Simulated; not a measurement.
# Se4Cu2O10, a composed functional: a self-consistent calculation at fixed positions

Program: an electronic-structure code (development build), plane waves with its own PAW datasets. The cell is a slab in vacuum. It was generated, and needn't be a real material.

## Input

Lengths are in Å, energies in eV and positions fractional. Keys for the starting density, mixing and convergence are left out.

```yaml
crystal:
  lattice:
    - [4.739116, 0.0, 0.0]
    - [-2.160631, 7.885506, 0.0]
    - [0.0, 0.0, 15.122285]
  atoms:
    - { symbol: Se, position: [0.17532, 0.873144, 0.047872] }
    - { symbol: Se, position: [0.668511, 0.895208, 0.270343] }
    - { symbol: Se, position: [0.715626, 0.235806, 0.082747] }
    - { symbol: Se, position: [0.842835, 0.510906, 0.231792] }
    - { symbol: Cu, position: [0.437853, 0.550797, 0.063291] }
    - { symbol: Cu, position: [0.255636, 0.192124, 0.24958] }
    - { symbol: O, position: [0.559579, 0.025161, 0.344792] }
    - { symbol: O, position: [0.969072, 0.378102, 0.156694] }
    - { symbol: O, position: [0.304025, 0.728497, 0.095483] }
    - { symbol: O, position: [0.934235, 0.009765, 0.208539] }
    - { symbol: O, position: [0.564375, 0.360934, 0.027241] }
    - { symbol: O, position: [0.564813, 0.385385, 0.286499] }
    - { symbol: O, position: [0.049775, 0.271044, 0.35224] }
    - { symbol: O, position: [0.800855, 0.782151, 0.333373] }
    - { symbol: O, position: [0.450646, 0.128373, 0.154953] }
    - { symbol: O, position: [0.709334, 0.615446, 0.163271] }
kpoints:
  mp_grid: { grid: [4, 3, 1], shift: [0.5, 0.0, 0.0] }
magnetization:
  spin_polarized: false
scf:
  occupations: { method: fermi_dirac }
  lower_state_search: "off"
hamiltonian:
  pseudopotentials: { kind: paw }
  xc: { exchange: rpw86, correlation: vwn5 }
basis:
  ecutwfc: 420
```

## Result

- Free energy: -41325.6925 eV per cell, -2582.8558 eV per atom (its zero depends on the PAW datasets)
- Energy extrapolated to zero smearing: -41325.4820 eV per cell
- Valence electrons: 162
- k-points at the start of the run: 6
- Spin: not polarised

Electrons near each atom are the smooth valence density's integral over a sphere (radii in Å: Se 1.40, Cu 1.40, O 0.95). The spheres may overlap, only waves up to 11 Å⁻¹ are summed, and the values aren't ionic charges.

| Atom | Electrons |
|---|---|
| Se 1 | 15.49 |
| Se 2 | 17.39 |
| Se 3 | 16.60 |
| Se 4 | 17.10 |
| Cu 5 | 19.00 |
| Cu 6 | 18.96 |
| O 7 | 5.57 |
| O 8 | 5.82 |
| O 9 | 5.82 |
| O 10 | 5.83 |
| O 11 | 5.86 |
| O 12 | 5.77 |
| O 13 | 5.24 |
| O 14 | 5.83 |
| O 15 | 5.78 |
| O 16 | 5.95 |

Long-wave Fourier components of the smooth valence density, as its integral over the cell times exp(-iG·r), in electrons:

| h k l | d, Å | Re | Im |
|---|---|---|---|
| 0 0 1 | 15.122 | 56.0 | -115 |
| 0 1 0 | 7.886 | -3.49 | -13.3 |
| 0 0 2 | 7.561 | -30.4 | -40.9 |
| 0 1 1 | 6.992 | -29.3 | -0.75 |
| 0 1 -1 | 6.992 | -1.10 | 3.25 |
| 0 1 2 | 5.458 | -12.8 | 31.2 |
| 0 1 -2 | 5.458 | -9.39 | -3.34 |
| 0 0 3 | 5.041 | 17.9 | -3.60 |
| 1 0 0 | 4.571 | -18.2 | 11.5 |
| 1 -1 0 | 4.504 | 8.91 | -12.3 |
| 1 0 1 | 4.375 | 0.90 | -1.67 |
| 1 0 -1 | 4.375 | -30.5 | -15.2 |
| 1 -1 1 | 4.317 | -14.1 | -24.9 |
| 1 -1 -1 | 4.317 | -1.27 | -1.73 |

This state isn't known to be the ground state.
